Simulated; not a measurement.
# K2Sn2Sb2, a composed functional: a self-consistent calculation at fixed positions

Program: an electronic-structure code (development build), plane waves with its own PAW datasets. The cell matches entry 1008470 of the Crystallography Open Database, at 1.049 times its volume per atom.

## Input

Lengths are in Å, energies in eV and positions fractional. Keys for the starting density, mixing and convergence are left out.

```yaml
crystal:
  lattice:
    - [2.209904, 3.827665, 0.0]
    - [-2.209904, 3.827665, 0.0]
    - [0.0, 0.0, 13.351882]
  atoms:
    - { symbol: K, position: [0.3333, 0.3334, 0.7018] }
    - { symbol: K, position: [0.6666, 0.6667, 0.2018] }
    - { symbol: Sn, position: [0.0, 0.0, 0.0] }
    - { symbol: Sn, position: [0.0, 0.0, 0.5] }
    - { symbol: Sb, position: [0.3333, 0.3334, 0.3923] }
    - { symbol: Sb, position: [0.6666, 0.6667, 0.8923] }
kpoints:
  mp_grid: { grid: [5, 5, 2], shift: [0.0, 0.0, 0.5] }
magnetization:
  spin_polarized: false
scf:
  occupations: { method: gaussian, width: 0.1444 }
  lower_state_search: "off"
hamiltonian:
  pseudopotentials: { kind: paw }
  xc: { exchange: { rpbe: 0.57, slater: 0.43 }, correlation: pbe }
basis:
  ecutwfc: 420
```

## Result

- Free energy: -27714.6581 eV per cell, -4619.1097 eV per atom (its zero depends on the PAW datasets)
- Energy extrapolated to zero smearing: -27714.6581 eV per cell
- Valence electrons: 76
- k-points at the start of the run: 15
- Spin: not polarised

Electrons near each atom are the smooth valence density's integral over a sphere (radii in Å: K 1.40, Sn 1.40, Sb 1.40). The spheres may overlap, only waves up to 11 Å⁻¹ are summed, and the values aren't ionic charges.

| Atom | Electrons |
|---|---|
| K 1 | 7.82 |
| K 2 | 7.82 |
| Sn 3 | 12.19 |
| Sn 4 | 12.19 |
| Sb 5 | 13.11 |
| Sb 6 | 13.11 |

Long-wave Fourier components of the smooth valence density, as its integral over the cell times exp(-iG·r), in electrons:

| h k l | d, Å | Re | Im |
|---|---|---|---|
| 0 0 2 | 6.676 | 17.7 | 17.2 |
| 0 1 0 | 3.828 | 2.92 | 0.01 |
| 1 0 0 | 3.828 | 2.92 | -0.01 |
| 1 1 0 | 3.828 | 2.93 | 0.00 |
| 0 1 1 | 3.679 | -1.51 | 17.0 |
| 0 1 -1 | 3.679 | 1.52 | 17.0 |
| 1 0 1 | 3.679 | -1.52 | 17.0 |
| 1 0 -1 | 3.679 | 1.51 | 17.0 |
| 1 1 1 | 3.679 | 1.52 | -17.0 |
| 1 1 -1 | 3.679 | -1.52 | -17.0 |
| 0 0 4 | 3.338 | 4.02 | 18.1 |
| 0 1 2 | 3.321 | 20.1 | -6.39 |
| 0 1 -2 | 3.321 | 20.1 | 6.39 |
| 1 0 2 | 3.321 | 20.1 | -6.39 |

This state isn't known to be the ground state.
